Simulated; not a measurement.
# Na4Zr2S6, PBEsol: a self-consistent calculation at fixed positions

Program: an electronic-structure code (development build), plane waves with its own PAW datasets. The cell is a known structure type with other elements put in, at an estimated volume. It was generated, and needn't be a real material.

## Input

Lengths are in Å, energies in eV and positions fractional. Keys for the starting density, mixing and convergence are left out.

```yaml
crystal:
  lattice:
    - [6.728983, 0.0, 0.0]
    - [3.364492, -5.835024, 0.0]
    - [2.273648, 0.0, -6.674986]
  atoms:
    - { symbol: Na, position: [0.0, 0.0, 0.0] }
    - { symbol: Na, position: [0.1571, 0.6858, 0.5] }
    - { symbol: Na, position: [0.8429, 0.3142, 0.5] }
    - { symbol: Zr, position: [0.66845, 0.6631, 0.0] }
    - { symbol: Zr, position: [0.33155, 0.3369, 0.0] }
    - { symbol: Na, position: [0.5, 0.0, 0.5] }
    - { symbol: S, position: [0.92427, 0.6392, 0.22441] }
    - { symbol: S, position: [0.43653, 0.6392, 0.77559] }
    - { symbol: S, position: [0.07573, 0.3608, 0.77559] }
    - { symbol: S, position: [0.56347, 0.3608, 0.22441] }
    - { symbol: S, position: [0.28513, 0.0, 0.22275] }
    - { symbol: S, position: [0.71487, 0.0, 0.77725] }
kpoints:
  mp_grid: { grid: [3, 3, 3], shift: [0.0, 0.0, 0.5] }
magnetization:
  spin_polarized: false
scf:
  occupations: { method: fermi_dirac }
  lower_state_search: "off"
hamiltonian:
  pseudopotentials: { kind: paw }
  xc: pbesol
basis:
  ecutwfc: 420
```

## Result

- Free energy: -19487.7377 eV per cell, -1623.9781 eV per atom (its zero depends on the PAW datasets)
- Energy extrapolated to zero smearing: -19487.7376 eV per cell
- Valence electrons: 96
- k-points at the start of the run: 10
- Spin: not polarised

Electrons near each atom are the smooth valence density's integral over a sphere (radii in Å: Na 1.40, Zr 1.40, S 1.32). The spheres may overlap, only waves up to 11 Å⁻¹ are summed, and the values aren't ionic charges.

| Atom | Electrons |
|---|---|
| Na 1 | 8.32 |
| Na 2 | 8.26 |
| Na 3 | 8.26 |
| Zr 4 | 9.85 |
| Zr 5 | 9.85 |
| Na 6 | 8.27 |
| S 7 | 5.35 |
| S 8 | 5.35 |
| S 9 | 5.35 |
| S 10 | 5.35 |
| S 11 | 5.35 |
| S 12 | 5.35 |

Long-wave Fourier components of the smooth valence density, as its integral over the cell times exp(-iG·r), in electrons:

| h k l | d, Å | Re | Im |
|---|---|---|---|
| 0 0 1 | 6.675 | 8.68 | 0.00 |
| 0 1 0 | 5.835 | -2.89 | 0.00 |
| 1 1 0 | 5.591 | -2.77 | 0.00 |
| 1 0 0 | 5.591 | -2.77 | 0.00 |
| 1 1 1 | 5.046 | -3.18 | 0.00 |
| 1 0 1 | 5.046 | -3.18 | 0.00 |
| 0 1 1 | 4.393 | -2.76 | 0.00 |
| 0 1 -1 | 4.393 | -2.76 | 0.00 |
| 1 0 -1 | 3.791 | 0.06 | 0.00 |
| 1 1 -1 | 3.791 | 0.06 | 0.00 |
| 0 0 2 | 3.337 | 22.8 | 0.00 |
| 2 1 1 | 3.320 | -2.23 | 0.00 |
| 1 2 0 | 3.320 | -1.64 | 0.00 |
| 1 -1 0 | 3.320 | -1.64 | 0.00 |

This state isn't known to be the ground state.
